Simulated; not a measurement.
# CdAs2, a composed functional: a self-consistent calculation at fixed positions

Program: an electronic-structure code (development build), plane waves with its own PAW datasets. The cell is a known structure type with other elements put in, at an estimated volume. It was generated, and needn't be a real material.

## Input

Lengths are in Å, energies in eV and positions fractional. Keys for the starting density, mixing and convergence are left out.

```yaml
crystal:
  lattice:
    - [1.786486, 3.094282, 0.0]
    - [-1.786486, 3.094282, 0.0]
    - [0.0, 0.0, 5.942009]
  atoms:
    - { symbol: Cd, position: [0.0, 0.0, 0.0] }
    - { symbol: As, position: [0.33333, 0.33334, 0.25] }
    - { symbol: As, position: [0.66667, 0.66666, 0.75] }
kpoints:
  mp_grid: { grid: [6, 6, 3], shift: [0.0, 0.0, 0.0] }
magnetization:
  spin_polarized: false
scf:
  occupations: { method: fermi_dirac }
  lower_state_search: "off"
hamiltonian:
  pseudopotentials: { kind: paw }
  xc: { exchange: slater, correlation: none }
basis:
  ecutwfc: 420
```

## Result

- Free energy: -17376.5912 eV per cell, -5792.1971 eV per atom (its zero depends on the PAW datasets)
- Energy extrapolated to zero smearing: -17376.5593 eV per cell
- Valence electrons: 50
- k-points at the start of the run: 17
- Spin: not polarised

Electrons near each atom are the smooth valence density's integral over a sphere (radii in Å: Cd 1.40, As 1.40). The spheres may overlap, only waves up to 11 Å⁻¹ are summed, and the values aren't ionic charges.

| Atom | Electrons |
|---|---|
| Cd 1 | 19.25 |
| As 2 | 13.91 |
| As 3 | 13.91 |

Long-wave Fourier components of the smooth valence density, as its integral over the cell times exp(-iG·r), in electrons:

| h k l | d, Å | Re | Im |
|---|---|---|---|
| 0 0 1 | 5.942 | 17.7 | 0.00 |
| 0 1 0 | 3.094 | 3.48 | 0.00 |
| 1 0 0 | 3.094 | 3.48 | 0.00 |
| 1 1 0 | 3.094 | 3.48 | 0.00 |
| 0 0 2 | 2.971 | -6.48 | 0.00 |
| 0 1 1 | 2.744 | -3.73 | 0.00 |
| 0 1 -1 | 2.744 | 28.8 | 0.00 |
| 1 0 1 | 2.744 | -3.73 | 0.00 |
| 1 0 -1 | 2.744 | 28.8 | 0.00 |
| 1 1 1 | 2.744 | 28.8 | 0.00 |
| 1 1 -1 | 2.744 | -3.73 | 0.00 |
| 0 1 2 | 2.143 | 17.5 | 0.00 |
| 0 1 -2 | 2.143 | 17.6 | 0.00 |
| 1 0 2 | 2.143 | 17.5 | 0.00 |

This state isn't known to be the ground state.
